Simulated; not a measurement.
# Cs2W2, HSE06: a self-consistent calculation at fixed positions

Program: an electronic-structure code (development build), plane waves with its own PAW datasets. The cell is a known structure type with other elements put in, at an estimated volume. It was generated, and needn't be a real material.

## Input

Lengths are in Å, energies in eV and positions fractional. Keys for the starting density, mixing and convergence are left out.

```yaml
crystal:
  lattice:
    - [5.49449653, 0.0, 0.0]
    - [0.0, 5.49449653, 0.0]
    - [0.0, 0.0, 4.41613663]
  atoms:
    - { symbol: Cs, position: [0.0, 0.0, 0.0], spin: 0.0 }
    - { symbol: W, position: [0.0, 0.5, 0.5], spin: 1.0 }
    - { symbol: W, position: [0.5, 0.0, 0.5], spin: 1.0 }
    - { symbol: Cs, position: [0.5, 0.5, 0.0], spin: 0.0 }
kpoints:
  mp_grid: { grid: [2, 2, 2], shift: [0, 0, 0] }
magnetization:
  spin_polarized: true
scf:
  occupations: { method: fermi_dirac }
hamiltonian:
  pseudopotentials: { kind: paw }
  xc: hse06
basis:
  ecutwfc: 420
```

## Result

The hybrid ran on the mesh above. Its free energy and density were then corrected to a 4×4×4 mesh, by adding the change that a PBE run showed between the two meshes.

- Free energy: -32111.4593 eV per cell, -8027.8648 eV per atom (its zero depends on the PAW datasets)
- Valence electrons: 46
- Spin: collinear
- Total spin moment of the cell: about 0.0 μB

Electrons near each atom are the smooth valence density's integral over a sphere (radii in Å: Cs 1.40, W 1.40). The spheres may overlap, only waves up to 11 Å⁻¹ are summed, and the values aren't ionic charges. The spin moments are the program's own, from other spheres that don't overlap.

| Atom | Electrons | Spin moment, μB |
|---|---|---|
| Cs 1 | 6.74 | 0.00 |
| W 2 | 12.05 | -4.06 |
| W 3 | 12.05 | 4.06 |
| Cs 4 | 6.74 | 0.00 |

Long-wave Fourier components of the smooth valence density, as its integral over the cell times exp(-iG·r), in electrons:

| h k l | d, Å | Re | Im |
|---|---|---|---|
| 0 0 1 | 4.416 | -10.0 | 0.00 |
| 1 1 0 | 3.885 | -9.62 | 0.00 |
| 1 -1 0 | 3.885 | -9.62 | 0.00 |
| 1 1 1 | 2.917 | 19.7 | 0.00 |
| 1 1 -1 | 2.917 | 19.7 | 0.00 |
| 1 -1 1 | 2.917 | 19.7 | 0.00 |
| 1 -1 -1 | 2.917 | 19.7 | 0.00 |
| 0 2 0 | 2.747 | 18.0 | 0.00 |
| 2 0 0 | 2.747 | 18.0 | 0.00 |
| 0 2 1 | 2.333 | -7.53 | 0.00 |
| 0 2 -1 | 2.333 | -7.53 | 0.00 |
| 2 0 1 | 2.333 | -7.53 | 0.00 |
| 2 0 -1 | 2.333 | -7.53 | 0.00 |
| 0 0 2 | 2.208 | 11.8 | 0.00 |

This state isn't known to be the ground state.
